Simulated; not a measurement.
# KAg2PS4, PBE: a self-consistent calculation at fixed positions

Program: an electronic-structure code (development build), plane waves with its own PAW datasets. The cell is strained, with displaced atoms. It was generated, and needn't be a real material.

## Input

Lengths are in Å, energies in eV and positions fractional. Keys for the starting density, mixing and convergence are left out.

```yaml
crystal:
  lattice:
    - [-3.275237, 3.282609, 4.013425]
    - [3.275307, -3.269541, 4.002849]
    - [3.276109, 3.270413, -4.002792]
  atoms:
    - { symbol: K, position: [0.458975, 0.498196, 0.961557] }
    - { symbol: Ag, position: [0.72674, 0.229903, 0.490653] }
    - { symbol: Ag, position: [0.221963, 0.76243, 0.516251] }
    - { symbol: P, position: [0.983649, 0.992295, 0.978767] }
    - { symbol: S, position: [0.322493, 0.321392, 0.334782] }
    - { symbol: S, position: [0.661534, 0.05114, 0.997113] }
    - { symbol: S, position: [0.954595, 0.950312, 0.608566] }
    - { symbol: S, position: [0.034551, 0.67118, 0.009463] }
kpoints:
  mp_grid: { grid: [4, 4, 4], shift: [0.0, 0.5, 0.5] }
magnetization:
  spin_polarized: false
scf:
  occupations: { method: methfessel_paxton, width: 0.0106 }
  lower_state_search: "off"
hamiltonian:
  pseudopotentials: { kind: paw }
  xc: pbe
basis:
  ecutwfc: 420
```

## Result

- Free energy: -21086.2012 eV per cell, -2635.7752 eV per atom (its zero depends on the PAW datasets)
- Energy extrapolated to zero smearing: -21086.2012 eV per cell
- Valence electrons: 76
- k-points at the start of the run: 32
- Spin: not polarised

Electrons near each atom are the smooth valence density's integral over a sphere (radii in Å: K 1.40, Ag 1.40, P 1.39, S 1.32). The spheres may overlap, only waves up to 11 Å⁻¹ are summed, and the values aren't ionic charges.

| Atom | Electrons |
|---|---|
| K 1 | 7.86 |
| Ag 2 | 18.06 |
| Ag 3 | 18.16 |
| P 4 | 5.33 |
| S 5 | 5.48 |
| S 6 | 5.45 |
| S 7 | 5.60 |
| S 8 | 5.43 |

Long-wave Fourier components of the smooth valence density, as the integral over the cell of the density times exp(-iG·r), in electrons:

| h k l | d, Å | Re | Im |
|---|---|---|---|
| 1 0 0 | 5.082 | 1.35 | -1.29 |
| 0 1 0 | 5.073 | 4.06 | 0.02 |
| 1 0 -1 | 5.073 | -2.66 | -0.99 |
| 0 1 -1 | 5.066 | -0.33 | 0.24 |
| 0 0 1 | 4.634 | -18.8 | 1.53 |
| 1 -1 0 | 4.633 | -19.0 | -3.12 |
| 1 1 -1 | 4.008 | -24.7 | -5.80 |
| 1 -1 1 | 3.276 | 25.1 | 5.08 |
| 1 -1 -1 | 3.276 | 25.3 | 4.41 |
| 1 1 0 | 3.035 | 30.6 | 15.0 |
| 2 0 -1 | 3.034 | 29.7 | 1.62 |
| 1 1 -2 | 3.028 | 31.3 | 12.5 |
| 0 2 -1 | 3.028 | 30.9 | -8.42 |
| 1 0 1 | 2.755 | -3.63 | 2.40 |

This state isn't known to be the ground state.
